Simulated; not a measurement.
# EuCu5, BLYP: a self-consistent calculation at fixed positions

Program: an electronic-structure code (development build), plane waves with its own PAW datasets. The cell is a known structure type with other elements put in, at an estimated volume. It was generated, and needn't be a real material.

## Input

Lengths are in Å, energies in eV and positions fractional. Keys for the starting density, mixing and convergence are left out.

```yaml
crystal:
  lattice:
    - [2.67605994, 4.63506904, 0.0]
    - [-2.67605994, 4.63506904, 0.0]
    - [0.0, 0.0, 4.20495631]
  atoms:
    - { symbol: Eu, position: [0.0, 0.0, 0.0] }
    - { symbol: Cu, position: [0.5, 0.5, 0.5] }
    - { symbol: Cu, position: [0.5, 0.0, 0.5] }
    - { symbol: Cu, position: [0.0, 0.5, 0.5] }
    - { symbol: Cu, position: [0.3333, 0.3334, 0.0] }
    - { symbol: Cu, position: [0.6666, 0.6667, 0.0] }
kpoints:
  mp_grid: { grid: [4, 4, 4], shift: [0.0, 0.0, 0.5] }
magnetization:
  spin_polarized: false
scf:
  occupations: { method: fermi_dirac }
  lower_state_search: "off"
hamiltonian:
  pseudopotentials: { kind: paw }
  xc: blyp
basis:
  ecutwfc: 420
```

## Result

- Free energy: -41953.0269 eV per cell, -6992.1711 eV per atom (its zero depends on the PAW datasets)
- Energy extrapolated to zero smearing: -41952.7170 eV per cell
- Valence electrons: 112
- k-points at the start of the run: 14
- Spin: not polarised

Electrons near each atom are the smooth valence density's integral over a sphere (radii in Å: Eu 1.40, Cu 1.40). The spheres may overlap, only waves up to 11 Å⁻¹ are summed, and the values aren't ionic charges.

| Atom | Electrons |
|---|---|
| Eu 1 | 14.63 |
| Cu 2 | 18.51 |
| Cu 3 | 18.52 |
| Cu 4 | 18.52 |
| Cu 5 | 18.54 |
| Cu 6 | 18.54 |

Long-wave Fourier components of the smooth valence density, as its integral over the cell times exp(-iG·r), in electrons:

| h k l | d, Å | Re | Im |
|---|---|---|---|
| 0 1 0 | 4.635 | -20.9 | 0.01 |
| 1 0 0 | 4.635 | -20.9 | -0.01 |
| 1 1 0 | 4.635 | -20.9 | 0.00 |
| 0 0 1 | 4.205 | -4.15 | 0.00 |
| 0 1 1 | 3.114 | 9.97 | 0.00 |
| 0 1 -1 | 3.114 | 9.97 | 0.00 |
| 1 0 1 | 3.114 | 9.97 | 0.00 |
| 1 0 -1 | 3.114 | 9.97 | 0.00 |
| 1 1 1 | 3.114 | 9.98 | 0.00 |
| 1 1 -1 | 3.114 | 9.98 | 0.00 |
| 1 -1 0 | 2.676 | 22.3 | 0.02 |
| 1 2 0 | 2.676 | 22.3 | -0.01 |
| 2 1 0 | 2.676 | 22.3 | 0.01 |
| 0 2 0 | 2.317 | 32.6 | 0.01 |

A later search on this cell and these settings reached a state 8.2 meV per atom lower, so the state above isn't the ground state.
